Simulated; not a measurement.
# N2H8F2, PBE: a self-consistent calculation at fixed positions

Program: an electronic-structure code (development build), plane waves with its own PAW datasets. The cell is disordered. It was generated, and needn't be a real material.

## Input

Lengths are in Å, energies in eV and positions fractional. Keys for the starting density, mixing and convergence are left out.

```yaml
crystal:
  lattice:
    - [4.685351, -1.193472, -0.336099]
    - [-0.263321, 5.545232, 0.483767]
    - [-0.486037, -0.166944, 5.026915]
  atoms:
    - { symbol: "N", position: [0.990926, 0.780253, 0.33401] }
    - { symbol: "N", position: [0.857459, 0.587953, 0.832057] }
    - { symbol: H, position: [0.714873, 0.934931, 0.584434] }
    - { symbol: H, position: [0.938977, 0.125372, 0.900599] }
    - { symbol: H, position: [0.523656, 0.46945, 0.444497] }
    - { symbol: H, position: [0.10896, 0.161473, 0.566497] }
    - { symbol: H, position: [0.351862, 0.686499, 0.648198] }
    - { symbol: H, position: [0.116373, 0.407958, 0.276628] }
    - { symbol: H, position: [0.243723, 0.962833, 0.858998] }
    - { symbol: H, position: [0.556347, 0.190766, 0.689107] }
    - { symbol: F, position: [0.453974, 0.696137, 0.085909] }
    - { symbol: F, position: [0.483799, 0.114209, 0.251999] }
kpoints:
  mp_grid: { grid: [4, 4, 4], shift: [0.0, 0.0, 0.0] }
magnetization:
  spin_polarized: false
scf:
  occupations: { method: fermi_dirac }
  lower_state_search: "off"
hamiltonian:
  pseudopotentials: { kind: paw }
  xc: pbe
basis:
  ecutwfc: 420
```

## Result

- Free energy: -2481.7567 eV per cell, -206.8131 eV per atom (its zero depends on the PAW datasets)
- Energy extrapolated to zero smearing: -2481.6298 eV per cell
- Valence electrons: 32
- k-points at the start of the run: 36
- Spin: not polarised

Electrons near each atom are the smooth valence density's integral over a sphere (radii in Å: N 1.02, H 0.66, F 0.96). The spheres may overlap, only waves up to 11 Å⁻¹ are summed, and the values aren't ionic charges.

| Atom | Electrons |
|---|---|
| N 1 | 3.98 |
| N 2 | 4.00 |
| H 3 | 0.35 |
| H 4 | 0.38 |
| H 5 | 0.33 |
| H 6 | 0.39 |
| H 7 | 0.35 |
| H 8 | 0.36 |
| H 9 | 0.34 |
| H 10 | 0.38 |
| F 11 | 6.46 |
| F 12 | 6.47 |

Long-wave Fourier components of the smooth valence density, as its integral over the cell times exp(-iG·r), in electrons:

| h k l | d, Å | Re | Im |
|---|---|---|---|
| 0 1 0 | 5.321 | 0.91 | 7.00 |
| 0 0 1 | 4.992 | 3.64 | -7.77 |
| 1 0 0 | 4.581 | -5.98 | 0.08 |
| 1 -1 0 | 4.116 | -2.88 | -4.64 |
| 0 1 1 | 3.665 | -2.68 | -0.87 |
| 1 0 -1 | 3.646 | -0.78 | -7.42 |
| 0 1 -1 | 3.617 | -3.37 | 8.96 |
| 1 -1 -1 | 3.417 | -0.02 | 1.93 |
| 1 0 1 | 3.157 | -7.81 | 6.57 |
| 1 1 0 | 3.058 | -3.09 | 0.56 |
| 1 -1 1 | 2.979 | -1.69 | 6.56 |
| 1 1 -1 | 2.717 | -3.04 | -6.64 |
| 1 -2 0 | 2.663 | 1.06 | -5.30 |
| 0 2 0 | 2.660 | -4.18 | -10.0 |

This state isn't known to be the ground state.
